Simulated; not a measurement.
# Si4Dy2, PBE: a self-consistent calculation at fixed positions

Program: an electronic-structure code (development build), plane waves with its own PAW datasets. The cell is a known structure type with other elements put in, then strained and with its atoms displaced. It was generated, and needn't be a real material.

## Input

Lengths are in Å, energies in eV and positions fractional. Keys for the starting density, mixing and convergence are left out.

```yaml
crystal:
  lattice:
    - [3.907809, -0.009382, 0.006031]
    - [1.972518, -7.799105, 0.017766]
    - [-0.00598, 0.007372, -3.891337]
  atoms:
    - { symbol: Si, position: [0.430453, 0.130691, 0.806532] }
    - { symbol: Si, position: [0.548206, 0.888201, 0.353621] }
    - { symbol: Dy, position: [0.099485, 0.821188, 0.793915] }
    - { symbol: Dy, position: [0.901867, 0.215554, 0.17328] }
    - { symbol: Si, position: [0.742584, 0.453765, 0.69938] }
    - { symbol: Si, position: [0.273857, 0.534637, 0.23079] }
kpoints:
  mp_grid: { grid: [5, 3, 5], shift: [0.5, 0.5, 0.5] }
magnetization:
  spin_polarized: false
scf:
  occupations: { method: fermi_dirac }
  lower_state_search: "off"
hamiltonian:
  pseudopotentials: { kind: paw }
  xc: pbe
basis:
  ecutwfc: 420
```

## Result

- Free energy: -23747.1804 eV per cell, -3957.8634 eV per atom (its zero depends on the PAW datasets)
- Energy extrapolated to zero smearing: -23746.4927 eV per cell
- Valence electrons: 56
- k-points at the start of the run: 38
- Spin: not polarised

Electrons near each atom are the smooth valence density's integral over a sphere (radii in Å: Si 1.40, Dy 1.40). The spheres may overlap, only waves up to 11 Å⁻¹ are summed, and the values aren't ionic charges.

| Atom | Electrons |
|---|---|
| Si 1 | 3.45 |
| Si 2 | 3.33 |
| Dy 3 | 18.07 |
| Dy 4 | 18.24 |
| Si 5 | 3.18 |
| Si 6 | 3.10 |

Long-wave Fourier components of the smooth valence density, as the integral over the cell of the density times exp(-iG·r), in electrons:

| h k l | d, Å | Re | Im |
|---|---|---|---|
| 0 1 0 | 7.794 | 10.3 | -1.92 |
| 0 2 0 | 3.897 | -19.4 | 5.62 |
| 0 0 1 | 3.891 | 10.1 | 1.31 |
| 1 1 0 | 3.795 | 21.7 | -2.94 |
| 1 0 0 | 3.786 | 20.1 | -0.31 |
| 0 1 -1 | 3.487 | 24.4 | -7.18 |
| 0 1 1 | 3.476 | -18.5 | -0.49 |
| 1 2 0 | 3.130 | -9.55 | 1.72 |
| 1 -1 0 | 3.116 | -8.74 | -0.93 |
| 0 2 -1 | 2.759 | 5.38 | -3.03 |
| 0 2 1 | 2.748 | -19.9 | 1.28 |
| 1 1 -1 | 2.722 | 18.4 | -3.60 |
| 1 0 -1 | 2.716 | -4.44 | -0.02 |
| 1 1 1 | 2.712 | -4.56 | 0.56 |

This state isn't known to be the ground state. Spin polarisation was switched off, and a magnetic state may lie much lower.
